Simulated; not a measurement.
# SrB6, r2SCAN: a self-consistent calculation at fixed positions

Program: an electronic-structure code (development build), plane waves with its own PAW datasets. The cell is a known structure type with other elements put in, at an estimated volume, with no exact symmetry. It was generated, and needn't be a real material.

## Input

Lengths are in Å, energies in eV and positions fractional. Keys for the starting density, mixing and convergence are left out.

```yaml
crystal:
  lattice:
    - [4.01418925, 0.13934294, -0.02093036]
    - [0.13934294, 4.15969333, -0.06267958]
    - [-0.02093036, -0.06267958, 4.20302838]
  atoms:
    - { symbol: Sr, position: [0.020056, 0.97412, 0.966032] }
    - { symbol: B, position: [0.490347, 0.483842, 0.265839] }
    - { symbol: B, position: [0.533022, 0.440801, 0.812909] }
    - { symbol: B, position: [0.180409, 0.459257, 0.502747] }
    - { symbol: B, position: [0.79725, 0.512364, 0.469886] }
    - { symbol: B, position: [0.502099, 0.205375, 0.452276] }
    - { symbol: B, position: [0.494172, 0.754212, 0.542534] }
kpoints:
  mp_grid: { grid: [5, 4, 4], shift: [0.0, 0.5, 0.5] }
magnetization:
  spin_polarized: false
scf:
  occupations: { method: fermi_dirac, width: 0.0534 }
  lower_state_search: "off"
hamiltonian:
  pseudopotentials: { kind: paw }
  xc: r2scan
basis:
  ecutwfc: 500
```

## Result

- Free energy: -4493.9598 eV per cell, -641.9943 eV per atom (its zero depends on the PAW datasets)
- Energy extrapolated to zero smearing: -4493.9597 eV per cell
- Valence electrons: 28
- k-points at the start of the run: 40
- Spin: not polarised

Electrons near each atom are the smooth valence density's integral over a sphere (radii in Å: Sr 1.40, B 1.15). The spheres may overlap, only waves up to 11 Å⁻¹ are summed, and the values aren't ionic charges.

| Atom | Electrons |
|---|---|
| Sr 1 | 8.10 |
| B 2 | 4.33 |
| B 3 | 3.23 |
| B 4 | 3.82 |
| B 5 | 4.07 |
| B 6 | 3.84 |
| B 7 | 3.72 |

Long-wave Fourier components of the smooth valence density, as its integral over the cell times exp(-iG·r), in electrons:

| h k l | d, Å | Re | Im |
|---|---|---|---|
| 0 0 1 | 4.202 | -1.31 | 0.76 |
| 0 1 0 | 4.151 | -1.17 | -0.21 |
| 1 0 0 | 4.007 | -0.46 | -0.44 |
| 0 1 -1 | 2.997 | 7.12 | -0.67 |
| 1 1 0 | 2.986 | 5.67 | 0.35 |
| 1 0 -1 | 2.912 | 5.56 | -1.60 |
| 0 1 1 | 2.910 | 5.70 | 2.06 |
| 1 0 1 | 2.887 | 5.62 | 0.66 |
| 1 -1 0 | 2.790 | 5.39 | -1.92 |
| 1 1 -1 | 2.466 | 4.71 | -0.33 |
| 1 1 1 | 2.403 | 5.19 | 1.06 |
| 1 -1 1 | 2.339 | 3.73 | -0.63 |
| 1 -1 -1 | 2.309 | 3.87 | -1.50 |
| 0 0 2 | 2.101 | 3.60 | 2.03 |

This state isn't known to be the ground state.
